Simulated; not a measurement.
# In2Li2O3, a composed functional: a self-consistent calculation at fixed positions

Program: an electronic-structure code (development build), plane waves with its own PAW datasets. The cell is a crystal's, with a point defect. It was generated, and needn't be a real material.

## Input

Lengths are in Å, energies in eV and positions fractional. Keys for the starting density, mixing and convergence are left out.

```yaml
crystal:
  lattice:
    - [-0.027683, 4.345065, 0.079277]
    - [4.292015, -0.027683, -0.029109]
    - [2.163244, 2.074054, -4.495928]
  atoms:
    - { symbol: In, position: [0.012334, 0.00032, 0.000731] }
    - { symbol: In, position: [0.786636, 0.240406, 0.507268] }
    - { symbol: Li, position: [0.513274, 0.500556, 0.98684] }
    - { symbol: Li, position: [0.264271, 0.732832, 0.511488] }
    - { symbol: O, position: [0.237652, 0.240722, 0.549979] }
    - { symbol: O, position: [0.495596, 0.003077, 0.009157] }
    - { symbol: O, position: [0.714791, 0.709301, 0.513489] }
kpoints:
  mp_grid: { grid: [3, 3, 3], shift: [0, 0, 0] }
magnetization:
  spin_polarized: false
scf:
  occupations: { method: fermi_dirac }
hamiltonian:
  pseudopotentials: { kind: paw }
  xc:
    exchange: pbe
    correlation: pbe
    exx: [{ coeff: 0.178, omega: 0.935 }, { coeff: 0.042 }]
basis:
  ecutwfc: 420
```

## Result

The hybrid ran on the mesh above. Its free energy and density were then corrected to a 5×5×4 mesh, by adding the change that a PBE run showed between the two meshes.

- Free energy: -13312.8501 eV per cell, -1901.8357 eV per atom (its zero depends on the PAW datasets)
- Valence electrons: 50
- k-points at the start of the run: 14
- Spin: not polarised

Electrons near each atom are the smooth valence density's integral over a sphere (radii in Å: In 1.40, Li 1.40, O 0.95). The spheres may overlap, only waves up to 11 Å⁻¹ are summed, and the values aren't ionic charges.

| Atom | Electrons |
|---|---|
| In 1 | 11.65 |
| In 2 | 11.71 |
| Li 3 | 2.95 |
| Li 4 | 3.22 |
| O 5 | 5.75 |
| O 6 | 5.69 |
| O 7 | 5.71 |

Long-wave Fourier components of the smooth valence density, as its integral over the cell times exp(-iG·r), in electrons:

| h k l | d, Å | Re | Im |
|---|---|---|---|
| 0 0 1 | 4.518 | -5.05 | 2.45 |
| 1 0 0 | 3.972 | 3.04 | 6.04 |
| 0 1 1 | 3.897 | 14.1 | 6.18 |
| 1 0 1 | 3.859 | 1.64 | -7.31 |
| 0 1 0 | 3.857 | 11.2 | -7.16 |
| 1 -1 0 | 3.072 | 4.85 | 1.61 |
| 1 1 1 | 3.034 | 4.20 | 2.26 |
| 1 -1 -1 | 2.583 | 4.29 | -4.61 |
| 1 1 0 | 2.538 | 4.63 | -4.21 |
| 1 0 -1 | 2.519 | -0.69 | -5.10 |
| 1 1 2 | 2.500 | 4.62 | -1.11 |
| 1 -1 1 | 2.499 | 3.99 | -1.34 |
| 0 1 2 | 2.481 | 5.87 | -4.77 |
| 0 1 -1 | 2.450 | 7.88 | 4.71 |

This state isn't known to be the ground state.
